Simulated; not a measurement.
# Ga6Pd4Li6, r2SCAN: a self-consistent calculation at fixed positions

Program: an electronic-structure code (development build), plane waves with its own PAW datasets. The cell is a slab in vacuum. It was generated, and needn't be a real material.

## Input

Lengths are in Å, energies in eV and positions fractional. Keys for the starting density, mixing and convergence are left out.

```yaml
crystal:
  lattice:
    - [6.042644, 0.0, 0.0]
    - [-0.008223, 6.022361, 0.0]
    - [0.0, 0.0, 21.98336111]
  atoms:
    - { symbol: Ga, position: [0.210752, 0.225296, 0.46896093] }
    - { symbol: Ga, position: [0.266794, 0.260659, 0.60968813] }
    - { symbol: Ga, position: [0.752448, 0.724957, 0.60879019] }
    - { symbol: Ga, position: [0.754686, 0.760332, 0.46075858] }
    - { symbol: Pd, position: [0.001467, 0.040307, 0.39944527] }
    - { symbol: Pd, position: [0.523323, 0.012664, 0.53237879] }
    - { symbol: Pd, position: [0.497172, 0.50221, 0.38665607] }
    - { symbol: Pd, position: [0.016442, 0.490101, 0.53478337] }
    - { symbol: Li, position: [0.014554, 0.0057, 0.54039119] }
    - { symbol: Li, position: [0.477055, 0.980131, 0.40992341] }
    - { symbol: Li, position: [0.530673, 0.446097, 0.53128874] }
    - { symbol: Li, position: [0.001138, 0.499614, 0.39516709] }
    - { symbol: Ga, position: [0.264735, 0.739725, 0.46524828] }
    - { symbol: Ga, position: [0.76283, 0.263425, 0.61015077] }
    - { symbol: Li, position: [0.745252, 0.208668, 0.46315093] }
    - { symbol: Li, position: [0.228991, 0.744807, 0.61334393] }
kpoints:
  mp_grid: { grid: [3, 3, 1], shift: [0.5, 0.5, 0.0] }
magnetization:
  spin_polarized: false
scf:
  occupations: { method: fermi_dirac }
  lower_state_search: "off"
hamiltonian:
  pseudopotentials: { kind: paw }
  xc: r2scan
efield:
  axis: 3
  dipole_correction: true
  amplitude: -0.21
basis:
  ecutwfc: 500
```

## Result

- Free energy: -51917.0019 eV per cell, -3244.8126 eV per atom (its zero depends on the PAW datasets)
- Energy extrapolated to zero smearing: -51916.8783 eV per cell
- Valence electrons: 168
- k-points at the start of the run: 5
- Spin: not polarised

Electrons near each atom are the smooth valence density's integral over a sphere (radii in Å: Ga 1.40, Pd 1.40, Li 1.40). The spheres may overlap, only waves up to 11 Å⁻¹ are summed, and the values aren't ionic charges.

| Atom | Electrons |
|---|---|
| Ga 1 | 12.36 |
| Ga 2 | 11.86 |
| Ga 3 | 11.81 |
| Ga 4 | 12.06 |
| Pd 5 | 17.35 |
| Pd 6 | 17.41 |
| Pd 7 | 17.12 |
| Pd 8 | 17.46 |
| Li 9 | 2.93 |
| Li 10 | 2.95 |
| Li 11 | 2.93 |
| Li 12 | 2.67 |
| Ga 13 | 12.06 |
| Ga 14 | 11.85 |
| Li 15 | 3.20 |
| Li 16 | 2.53 |

Long-wave Fourier components of the smooth valence density, as its integral over the cell times exp(-iG·r), in electrons:

| h k l | d, Å | Re | Im |
|---|---|---|---|
| 0 0 1 | 21.983 | -146 | 0.66 |
| 0 0 2 | 10.992 | 90.9 | -0.15 |
| 0 0 3 | 7.328 | -27.5 | -1.75 |
| 1 0 0 | 6.043 | 2.35 | 0.71 |
| 0 1 0 | 6.022 | -1.56 | -6.76 |
| 1 0 1 | 5.827 | -10.6 | 2.14 |
| 1 0 -1 | 5.827 | 4.88 | 0.18 |
| 0 1 1 | 5.808 | 6.86 | 2.70 |
| 0 1 -1 | 5.808 | -7.34 | 5.57 |
| 0 0 4 | 5.496 | -18.4 | 4.21 |
| 1 0 2 | 5.295 | 16.0 | -6.36 |
| 1 0 -2 | 5.295 | -8.67 | -5.14 |
| 0 1 2 | 5.282 | -7.42 | 5.70 |
| 0 1 -2 | 5.282 | 16.1 | -1.17 |

This state isn't known to be the ground state.
